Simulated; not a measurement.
# Yb2Ta4Sb4, PBE: a self-consistent calculation at fixed positions

Program: an electronic-structure code (development build), plane waves with its own PAW datasets. The cell is a known structure type with other elements put in, at an estimated volume. It was generated, and needn't be a real material.

## Input

Lengths are in Å, energies in eV and positions fractional. Keys for the starting density, mixing and convergence are left out.

```yaml
crystal:
  lattice:
    - [2.28123863, 3.95122375, 0.0]
    - [6.84371391, -3.95122375, 0.0]
    - [0.0, 0.0, 7.50558614]
  atoms:
    - { symbol: Yb, position: [0.0, 0.0, 0.0], spin: 1.0 }
    - { symbol: Yb, position: [0.5, 0.5, 0.0], spin: 1.0 }
    - { symbol: Ta, position: [0.0, 0.3333, 0.62], spin: 0.0 }
    - { symbol: Ta, position: [0.5, 0.8333, 0.62], spin: 0.0 }
    - { symbol: Ta, position: [0.0, 0.6667, 0.38], spin: 0.0 }
    - { symbol: Ta, position: [0.5, 0.1667, 0.38], spin: 0.0 }
    - { symbol: Sb, position: [0.0, 0.3333, 0.26], spin: 0.0 }
    - { symbol: Sb, position: [0.5, 0.8333, 0.26], spin: 0.0 }
    - { symbol: Sb, position: [0.0, 0.6667, 0.74], spin: 0.0 }
    - { symbol: Sb, position: [0.5, 0.1667, 0.74], spin: 0.0 }
kpoints:
  mp_grid: { grid: [4, 3, 3], shift: [0.5, 0.0, 0.5] }
magnetization:
  spin_polarized: true
scf:
  occupations: { method: gaussian, width: 0.1397 }
hamiltonian:
  pseudopotentials: { kind: paw }
  xc: pbe
basis:
  ecutwfc: 420
```

## Result

- Free energy: -93256.6401 eV per cell, -9325.6640 eV per atom (its zero depends on the PAW datasets)
- Energy extrapolated to zero smearing: -93256.6073 eV per cell
- Valence electrons: 160
- k-points at the start of the run: 10
- Spin: collinear, with every site's spin moment under 0.01 μB

Electrons near each atom are the smooth valence density's integral over a sphere (radii in Å: Yb 1.40, Ta 1.40, Sb 1.40). The spheres may overlap, only waves up to 11 Å⁻¹ are summed, and the values aren't ionic charges.

| Atom | Electrons |
|---|---|
| Yb 1 | 21.96 |
| Yb 2 | 21.96 |
| Ta 3 | 11.10 |
| Ta 4 | 11.10 |
| Ta 5 | 11.10 |
| Ta 6 | 11.10 |
| Sb 7 | 13.41 |
| Sb 8 | 13.41 |
| Sb 9 | 13.41 |
| Sb 10 | 13.41 |

Long-wave Fourier components of the smooth valence density, as its integral over the cell times exp(-iG·r), in electrons:

| h k l | d, Å | Re | Im |
|---|---|---|---|
| 0 0 1 | 7.506 | 7.45 | 0.00 |
| 1 1 0 | 3.951 | -1.14 | 0.00 |
| 1 -1 0 | 3.951 | -1.14 | 0.00 |
| 0 2 0 | 3.951 | -1.18 | 0.00 |
| 0 0 2 | 3.753 | -2.38 | 0.00 |
| 1 1 1 | 3.496 | 31.6 | 0.00 |
| 1 1 -1 | 3.496 | 64.4 | 0.00 |
| 1 -1 1 | 3.496 | 64.4 | 0.00 |
| 1 -1 -1 | 3.496 | 31.6 | 0.00 |
| 0 2 1 | 3.496 | 64.4 | 0.00 |
| 0 2 -1 | 3.496 | 31.6 | 0.00 |
| 1 1 2 | 2.721 | 30.2 | 0.00 |
| 1 1 -2 | 2.721 | 62.5 | 0.00 |
| 1 -1 2 | 2.721 | 62.5 | 0.00 |

This state isn't known to be the ground state.
